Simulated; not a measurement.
# Co2O2, r2SCAN: a self-consistent calculation at fixed positions

Program: an electronic-structure code (development build), plane waves with its own PAW datasets. The cell is a known structure type with other elements put in, at an estimated volume. It was generated, and needn't be a real material.

## Input

Lengths are in Å, energies in eV and positions fractional. Keys for the starting density, mixing and convergence are left out.

```yaml
crystal:
  lattice:
    - [4.24933372, 2.12466686, 2.12466686]
    - [2.12466686, 4.24933372, 2.12466686]
    - [2.12466686, 2.12466686, 4.24933372]
  atoms:
    - { symbol: Co, position: [0.0, 0.0, 0.0], spin: 3.0 }
    - { symbol: Co, position: [0.5, 0.5, 0.5], spin: -3.0 }
    - { symbol: O, position: [0.25, 0.25, 0.25] }
    - { symbol: O, position: [0.75, 0.75, 0.75] }
kpoints:
  mp_grid: { grid: [7, 7, 7], shift: [0.5, 0.5, 0.5] }
magnetization:
  spin_polarized: true
scf:
  occupations: { method: fermi_dirac, width: 0.0502 }
hamiltonian:
  pseudopotentials: { kind: paw }
  xc: r2scan
basis:
  ecutwfc: 500
```

## Result

- Free energy: -11399.3667 eV per cell, -2849.8417 eV per atom (its zero depends on the PAW datasets)
- Energy extrapolated to zero smearing: -11399.3667 eV per cell
- Valence electrons: 46
- k-points at the start of the run: 44
- Spin: collinear
- Total spin moment of the cell: about 0.0 μB

Electrons near each atom are the smooth valence density's integral over a sphere (radii in Å: Co 1.39, O 0.95). The spheres may overlap, only waves up to 11 Å⁻¹ are summed, and the values aren't ionic charges. The spin moments are the program's own, from other spheres that don't overlap.

| Atom | Electrons | Spin moment, μB |
|---|---|---|
| Co 1 | 16.41 | 2.51 |
| Co 2 | 16.41 | -2.51 |
| O 3 | 5.73 | 0.00 |
| O 4 | 5.73 | 0.00 |

Long-wave Fourier components of the smooth valence density, as its integral over the cell times exp(-iG·r), in electrons:

| h k l | d, Å | Re | Im |
|---|---|---|---|
| 0 1 1 | 2.453 | 14.6 | 0.00 |
| 1 0 1 | 2.453 | 14.6 | 0.00 |
| 2 2 2 | 2.453 | 14.7 | 0.00 |
| 1 1 0 | 2.453 | 14.6 | 0.00 |
| 1 1 2 | 2.125 | 26.7 | 0.00 |
| 1 2 1 | 2.125 | 26.7 | 0.00 |
| 2 1 1 | 2.125 | 26.7 | 0.00 |
| 0 1 -1 | 1.502 | 17.8 | 0.00 |
| 1 0 -1 | 1.502 | 17.8 | 0.00 |
| 3 2 3 | 1.502 | 18.1 | 0.00 |
| 3 3 2 | 1.502 | 18.1 | 0.00 |
| 1 -1 0 | 1.502 | 17.8 | 0.00 |
| 2 3 3 | 1.502 | 18.1 | 0.00 |
| 3 3 4 | 1.281 | 9.15 | 0.00 |

This state isn't known to be the ground state.
